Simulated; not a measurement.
# K4Ag2As2, PBEsol: a self-consistent calculation at fixed positions

Program: an electronic-structure code (development build), plane waves with its own PAW datasets. The cell is strained, with displaced atoms. It was generated, and needn't be a real material.

## Input

Lengths are in Å, energies in eV and positions fractional. Keys for the starting density, mixing and convergence are left out.

```yaml
crystal:
  lattice:
    - [5.006465, 3.963881, 0.005132]
    - [5.006272, -3.963636, 0.001961]
    - [-0.004262, -0.00241, -6.014868]
  atoms:
    - { symbol: K, position: [0.673243, 0.986276, 0.753234] }
    - { symbol: K, position: [0.321313, 0.010715, 0.2675] }
    - { symbol: K, position: [0.986066, 0.688419, 0.236646] }
    - { symbol: K, position: [0.00036, 0.297223, 0.74823] }
    - { symbol: Ag, position: [0.482903, 0.516064, 0.999837] }
    - { symbol: Ag, position: [0.480513, 0.507982, 0.516099] }
    - { symbol: As, position: [0.249595, 0.765344, 0.745082] }
    - { symbol: As, position: [0.781675, 0.239333, 0.250078] }
kpoints:
  mp_grid: { grid: [3, 3, 3], shift: [0.0, 0.0, 0.0] }
magnetization:
  spin_polarized: false
scf:
  occupations: { method: fermi_dirac }
  lower_state_search: "off"
hamiltonian:
  pseudopotentials: { kind: paw }
  xc: pbesol
basis:
  ecutwfc: 420
```

## Result

- Free energy: -30737.2249 eV per cell, -3842.1531 eV per atom (its zero depends on the PAW datasets)
- Energy extrapolated to zero smearing: -30737.2242 eV per cell
- Valence electrons: 104
- k-points at the start of the run: 14
- Spin: not polarised

Electrons near each atom are the smooth valence density's integral over a sphere (radii in Å: K 1.40, Ag 1.40, As 1.40). The spheres may overlap, only waves up to 11 Å⁻¹ are summed, and the values aren't ionic charges.

| Atom | Electrons |
|---|---|
| K 1 | 7.84 |
| K 2 | 7.84 |
| K 3 | 7.84 |
| K 4 | 7.84 |
| Ag 5 | 18.08 |
| Ag 6 | 18.11 |
| As 7 | 14.17 |
| As 8 | 13.94 |

Long-wave Fourier components of the smooth valence density, as the integral over the cell of the density times exp(-iG·r), in electrons:

| h k l | d, Å | Re | Im |
|---|---|---|---|
| 1 0 0 | 6.215 | -23.0 | -3.63 |
| 0 1 0 | 6.215 | -22.0 | 2.43 |
| 0 0 1 | 6.015 | -0.47 | 1.75 |
| 1 1 0 | 5.006 | 45.8 | -2.28 |
| 1 0 -1 | 4.326 | -13.0 | 5.53 |
| 0 1 -1 | 4.323 | 12.6 | 1.68 |
| 0 1 1 | 4.322 | -14.2 | 0.41 |
| 1 0 1 | 4.319 | 14.2 | -2.73 |
| 1 -1 0 | 3.964 | -2.51 | 7.58 |
| 1 1 -1 | 3.851 | -0.48 | -1.95 |
| 1 1 1 | 3.845 | 0.09 | 2.51 |
| 1 -1 -1 | 3.311 | 17.2 | -0.29 |
| 1 -1 1 | 3.308 | -16.4 | 1.65 |
| 2 0 0 | 3.108 | 9.56 | 10.5 |

This state isn't known to be the ground state.
